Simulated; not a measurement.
# C3SNH9, a composed functional: a self-consistent calculation at fixed positions

Program: an electronic-structure code (development build), plane waves with its own PAW datasets. The system is an isolated atom, molecule or cluster in a periodic box.

## Input

Lengths are in Å, energies in eV and positions fractional. Keys for the starting density, mixing and convergence are left out.

```yaml
crystal:
  lattice:
    - [12.02392, 0.0, 0.0]
    - [0.0, 11.111884, 0.0]
    - [0.0, 0.0, 13.284143]
  atoms:
    - { symbol: C, position: [0.42159291, 0.539114107, 0.460204168] }
    - { symbol: C, position: [0.428626924, 0.49556043, 0.352266165] }
    - { symbol: C, position: [0.496925998, 0.460368018, 0.526736551] }
    - { symbol: S, position: [0.476506877, 0.503142498, 0.656722504] }
    - { symbol: "N", position: [0.611932336, 0.475762655, 0.498516158] }
    - { symbol: H, position: [0.34096735, 0.535300744, 0.486269039] }
    - { symbol: H, position: [0.451893499, 0.631046909, 0.463514136] }
    - { symbol: H, position: [0.509620063, 0.519073432, 0.321120338] }
    - { symbol: H, position: [0.363127381, 0.536154307, 0.308620892] }
    - { symbol: H, position: [0.420266479, 0.398779603, 0.349931723] }
    - { symbol: H, position: [0.47375316, 0.368953091, 0.515541232] }
    - { symbol: H, position: [0.576371875, 0.46974103, 0.691379108] }
    - { symbol: H, position: [0.65903265, 0.424847002, 0.545319458] }
    - { symbol: H, position: [0.634050973, 0.562671341, 0.513073992] }
kpoints:
  mp_grid: { grid: [1, 1, 1], shift: [0.0, 0.0, 0.0] }
magnetization:
  spin_polarized: false
scf:
  occupations: { method: fixed }
  lower_state_search: "off"
hamiltonian:
  pseudopotentials: { kind: paw }
  xc:
    exchange: { pbe: { weight: 1.0, kappa: 1.108, mu: 0.1518 } }
    correlation: pbe
basis:
  ecutwfc: 420
```

## Result

- Free energy: -2155.8657 eV per cell, -153.9904 eV per atom (its zero depends on the PAW datasets)
- Valence electrons: 32
- k-points at the start of the run: 1
- Spin: not polarised

Electrons near each atom are the smooth valence density's integral over a sphere (radii in Å: C 1.06, S 1.32, N 1.02, H 0.66). The spheres may overlap, only waves up to 11 Å⁻¹ are summed, and the values aren't ionic charges.

| Atom | Electrons |
|---|---|
| C 1 | 4.74 |
| C 2 | 4.68 |
| C 3 | 4.69 |
| S 4 | 5.70 |
| N 5 | 5.50 |
| H 6 | 0.96 |
| H 7 | 0.89 |
| H 8 | 0.87 |
| H 9 | 0.89 |
| H 10 | 0.89 |
| H 11 | 0.92 |
| H 12 | 0.77 |
| H 13 | 0.98 |
| H 14 | 0.96 |

Long-wave Fourier components of the smooth valence density, as its integral over the cell times exp(-iG·r), in electrons:

| h k l | d, Å | Re | Im |
|---|---|---|---|
| 0 0 1 | 13.284 | -24.4 | -0.21 |
| 1 0 0 | 12.024 | -27.1 | -1.76 |
| 0 1 0 | 11.112 | -29.4 | -1.01 |
| 1 0 1 | 8.915 | 17.8 | -0.07 |
| 1 0 -1 | 8.915 | 23.1 | 0.55 |
| 0 1 1 | 8.523 | 22.8 | 1.05 |
| 0 1 -1 | 8.523 | 21.9 | 0.68 |
| 1 1 0 | 8.161 | 26.0 | 2.43 |
| 1 -1 0 | 8.161 | 23.6 | 0.56 |
| 1 1 1 | 6.953 | -17.7 | -0.56 |
| 1 1 -1 | 6.953 | -21.8 | -1.20 |
| 1 -1 1 | 6.953 | -14.7 | 0.98 |
| 1 -1 -1 | 6.953 | -20.3 | 0.43 |
| 0 0 2 | 6.642 | 9.97 | 0.84 |

This state isn't known to be the ground state.
